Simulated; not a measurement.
# Zn7Sr4Sb8, a composed functional: a self-consistent calculation at fixed positions

Program: an electronic-structure code (development build), plane waves with its own PAW datasets. The cell is a crystal's, with a point defect. It was generated, and needn't be a real material.

## Input

Lengths are in Å, energies in eV and positions fractional. Keys for the starting density, mixing and convergence are left out.

```yaml
crystal:
  lattice:
    - [6.741751, 3.989564, -0.014395]
    - [-4.419479, 7.849186, 0.060729]
    - [2.227631, 3.995043, 7.867578]
  atoms:
    - { symbol: Zn, position: [0.36061, 0.861477, 0.652436] }
    - { symbol: Zn, position: [0.349887, 0.336309, 0.589466] }
    - { symbol: Zn, position: [0.791396, 0.071394, 0.678622] }
    - { symbol: Zn, position: [0.149115, 0.397813, 0.353784] }
    - { symbol: Zn, position: [0.131586, 0.890536, 0.389535] }
    - { symbol: Zn, position: [0.593966, 0.648503, 0.370389] }
    - { symbol: Zn, position: [0.664821, 0.18406, 0.341132] }
    - { symbol: Sr, position: [0.974899, 0.992035, 0.020365] }
    - { symbol: Sr, position: [0.023769, 0.513395, 0.996115] }
    - { symbol: Sr, position: [0.486958, 0.756795, 0.99457] }
    - { symbol: Sr, position: [0.467977, 0.251142, 0.005753] }
    - { symbol: Sb, position: [0.054423, 0.214865, 0.262988] }
    - { symbol: Sb, position: [0.028486, 0.649579, 0.279858] }
    - { symbol: Sb, position: [0.531011, 0.910026, 0.23273] }
    - { symbol: Sb, position: [0.549908, 0.447117, 0.254081] }
    - { symbol: Sb, position: [0.492913, 0.579222, 0.744918] }
    - { symbol: Sb, position: [0.471605, 0.038221, 0.751135] }
    - { symbol: Sb, position: [0.000112, 0.330691, 0.734953] }
    - { symbol: Sb, position: [0.011362, 0.813996, 0.691675] }
kpoints:
  mp_grid: { grid: [3, 2, 3], shift: [0.0, 0.0, 0.0] }
magnetization:
  spin_polarized: false
scf:
  occupations: { method: fermi_dirac, width: 0.0321 }
  lower_state_search: "off"
hamiltonian:
  pseudopotentials: { kind: paw }
  xc: { exchange: r2scan, correlation: pbe }
basis:
  ecutwfc: 500
```

## Result

- Free energy: -89489.6457 eV per cell, -4709.9814 eV per atom (its zero depends on the PAW datasets)
- Energy extrapolated to zero smearing: -89489.6352 eV per cell
- Valence electrons: 244
- k-points at the start of the run: 10
- Spin: not polarised

Electrons near each atom are the smooth valence density's integral over a sphere (radii in Å: Zn 1.40, Sr 1.40, Sb 1.40). The spheres may overlap, only waves up to 11 Å⁻¹ are summed, and the values aren't ionic charges.

| Atom | Electrons |
|---|---|
| Zn 1 | 11.27 |
| Zn 2 | 11.13 |
| Zn 3 | 11.19 |
| Zn 4 | 11.45 |
| Zn 5 | 11.19 |
| Zn 6 | 11.25 |
| Zn 7 | 10.99 |
| Sr 8 | 7.98 |
| Sr 9 | 8.06 |
| Sr 10 | 8.11 |
| Sr 11 | 8.03 |
| Sb 12 | 13.34 |
| Sb 13 | 13.20 |
| Sb 14 | 13.27 |
| Sb 15 | 13.35 |
| Sb 16 | 13.13 |
| Sb 17 | 13.45 |
| Sb 18 | 13.14 |
| Sb 19 | 13.21 |

Long-wave Fourier components of the smooth valence density, as its integral over the cell times exp(-iG·r), in electrons:

| h k l | d, Å | Re | Im |
|---|---|---|---|
| 0 1 0 | 8.626 | 2.80 | -0.99 |
| 0 0 1 | 7.859 | -25.0 | -9.88 |
| 1 0 0 | 7.021 | -11.3 | -14.6 |
| 1 0 1 | 6.999 | 3.67 | 2.47 |
| 0 1 1 | 6.875 | -4.02 | 19.6 |
| 1 1 1 | 5.875 | -12.4 | -0.73 |
| 1 -1 0 | 5.761 | -5.60 | 16.9 |
| 1 1 0 | 5.176 | 2.56 | -0.02 |
| 0 1 -1 | 5.123 | 2.80 | -17.0 |
| 1 -1 1 | 5.081 | -8.61 | -3.78 |
| 1 0 -1 | 4.363 | -7.17 | 14.1 |
| 1 0 2 | 4.347 | -0.10 | -2.69 |
| 0 2 1 | 4.344 | 4.04 | -4.22 |
| 1 1 2 | 4.344 | 11.1 | 12.3 |

This state isn't known to be the ground state.
